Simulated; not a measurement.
# YRu2Si2, a composed functional: a self-consistent calculation at fixed positions

Program: an electronic-structure code (development build), plane waves with its own PAW datasets. The cell is a known structure type with other elements put in, at an estimated volume. It was generated, and needn't be a real material.

## Input

Lengths are in Å, energies in eV and positions fractional. Keys for the starting density, mixing and convergence are left out.

```yaml
crystal:
  lattice:
    - [0.0, 4.13900831, 0.0]
    - [4.13900831, 0.0, 0.0]
    - [2.06950365, 2.06950365, -4.81839271]
  atoms:
    - { symbol: "Y", position: [0.0, 0.0, 0.0], spin: 0.0 }
    - { symbol: Ru, position: [0.75, 0.25, 0.5], spin: 2.0 }
    - { symbol: Ru, position: [0.25, 0.75, 0.5], spin: 2.0 }
    - { symbol: Si, position: [0.371, 0.371, 0.258], spin: 0.0 }
    - { symbol: Si, position: [0.629, 0.629, 0.742], spin: 0.0 }
kpoints:
  mp_grid: { grid: [3, 3, 2], shift: [0, 0, 0] }
magnetization:
  spin_polarized: true
scf:
  occupations: { method: fermi_dirac }
hamiltonian:
  pseudopotentials: { kind: paw }
  xc:
    exchange: pbe
    correlation: pbe
    exx: { coeff: 0.223, omega: 0.244 }
basis:
  ecutwfc: 420
```

## Result

The hybrid ran on the mesh above. Its free energy and density were then corrected to a 5×5×4 mesh, by adding the change that a PBE run showed between the two meshes.

- Free energy: -16888.8158 eV per cell, -3377.7632 eV per atom (its zero depends on the PAW datasets)
- Valence electrons: 51
- k-points at the start of the run: 8
- Spin: collinear, with every site's spin moment under 0.01 μB

Electrons near each atom are the smooth valence density's integral over a sphere (radii in Å: Y 1.40, Ru 1.40, Si 1.40). The spheres may overlap, only waves up to 11 Å⁻¹ are summed, and the values aren't ionic charges.

| Atom | Electrons |
|---|---|
| Y 1 | 8.79 |
| Ru 2 | 15.53 |
| Ru 3 | 15.53 |
| Si 4 | 3.99 |
| Si 5 | 3.99 |

Long-wave Fourier components of the smooth valence density, as its integral over the cell times exp(-iG·r), in electrons:

| h k l | d, Å | Re | Im |
|---|---|---|---|
| 0 0 1 | 4.818 | -18.6 | 0.00 |
| 0 1 0 | 3.803 | 4.10 | 0.00 |
| 1 0 0 | 3.803 | 4.10 | 0.00 |
| 0 1 1 | 3.803 | 4.10 | 0.00 |
| 1 0 1 | 3.803 | 4.10 | 0.00 |
| 1 -1 0 | 2.927 | -11.9 | 0.00 |
| 1 1 1 | 2.927 | -11.9 | 0.00 |
| 0 1 -1 | 2.538 | 5.10 | 0.00 |
| 1 0 -1 | 2.538 | 5.10 | 0.00 |
| 0 1 2 | 2.538 | 5.09 | 0.00 |
| 1 0 2 | 2.538 | 5.09 | 0.00 |
| 1 1 0 | 2.501 | 19.9 | 0.00 |
| 1 -1 1 | 2.501 | 19.9 | 0.00 |
| 1 -1 -1 | 2.501 | 19.9 | 0.00 |

This state isn't known to be the ground state.
